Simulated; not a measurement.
# Ca2Ni2N2, a composed functional: a self-consistent calculation at fixed positions

Program: an electronic-structure code (development build), plane waves with its own PAW datasets. The cell is strained, with displaced atoms. It was generated, and needn't be a real material.

## Input

Lengths are in Å, energies in eV and positions fractional. Keys for the starting density, mixing and convergence are left out.

```yaml
crystal:
  lattice:
    - [3.559975, -0.004222, 0.004642]
    - [-0.004222, 3.564003, -0.00221]
    - [0.009087, -0.004326, 6.967118]
  atoms:
    - { symbol: Ca, position: [0.025347, 0.989524, 0.254738] }
    - { symbol: Ca, position: [0.006281, 0.988024, 0.754138] }
    - { symbol: Ni, position: [0.501341, 0.495102, 0.997111] }
    - { symbol: Ni, position: [0.502278, 0.495275, 0.498602] }
    - { symbol: "N", position: [0.989123, 0.502542, 0.99618] }
    - { symbol: "N", position: [0.499253, 0.015905, 0.498086] }
kpoints:
  mp_grid: { grid: [5, 5, 3], shift: [0.5, 0.0, 0.5] }
magnetization:
  spin_polarized: false
scf:
  occupations: { method: fermi_dirac }
  lower_state_search: "off"
hamiltonian:
  pseudopotentials: { kind: paw }
  xc: { exchange: b88, correlation: none }
basis:
  ecutwfc: 420
```

## Result

- Free energy: -15982.6358 eV per cell, -2663.7726 eV per atom (its zero depends on the PAW datasets)
- Energy extrapolated to zero smearing: -15982.5792 eV per cell
- Valence electrons: 66
- k-points at the start of the run: 38
- Spin: not polarised

Electrons near each atom are the smooth valence density's integral over a sphere (radii in Å: Ca 1.40, Ni 1.38, N 1.02). The spheres may overlap, only waves up to 11 Å⁻¹ are summed, and the values aren't ionic charges.

| Atom | Electrons |
|---|---|
| Ca 1 | 8.62 |
| Ca 2 | 8.63 |
| Ni 3 | 18.43 |
| Ni 4 | 18.44 |
| N 5 | 5.02 |
| N 6 | 5.03 |

Long-wave Fourier components of the smooth valence density, as its integral over the cell times exp(-iG·r), in electrons:

| h k l | d, Å | Re | Im |
|---|---|---|---|
| 0 0 1 | 6.967 | -0.02 | 0.22 |
| 0 1 0 | 3.564 | -16.4 | -0.31 |
| 1 0 0 | 3.560 | -16.5 | -0.70 |
| 0 0 2 | 3.483 | 24.0 | 1.77 |
| 0 1 -1 | 3.175 | -7.13 | 0.68 |
| 1 0 1 | 3.173 | 6.43 | 0.29 |
| 0 1 1 | 3.171 | -7.23 | 0.15 |
| 1 0 -1 | 3.167 | 7.84 | 0.13 |
| 1 -1 0 | 2.522 | 28.5 | -3.21 |
| 1 1 0 | 2.516 | 28.5 | 0.32 |
| 1 0 2 | 2.493 | -33.8 | 1.32 |
| 0 1 -2 | 2.493 | -33.9 | -1.44 |
| 0 1 2 | 2.490 | -33.9 | -1.85 |
| 1 0 -2 | 2.487 | -33.8 | 1.46 |

This state isn't known to be the ground state.
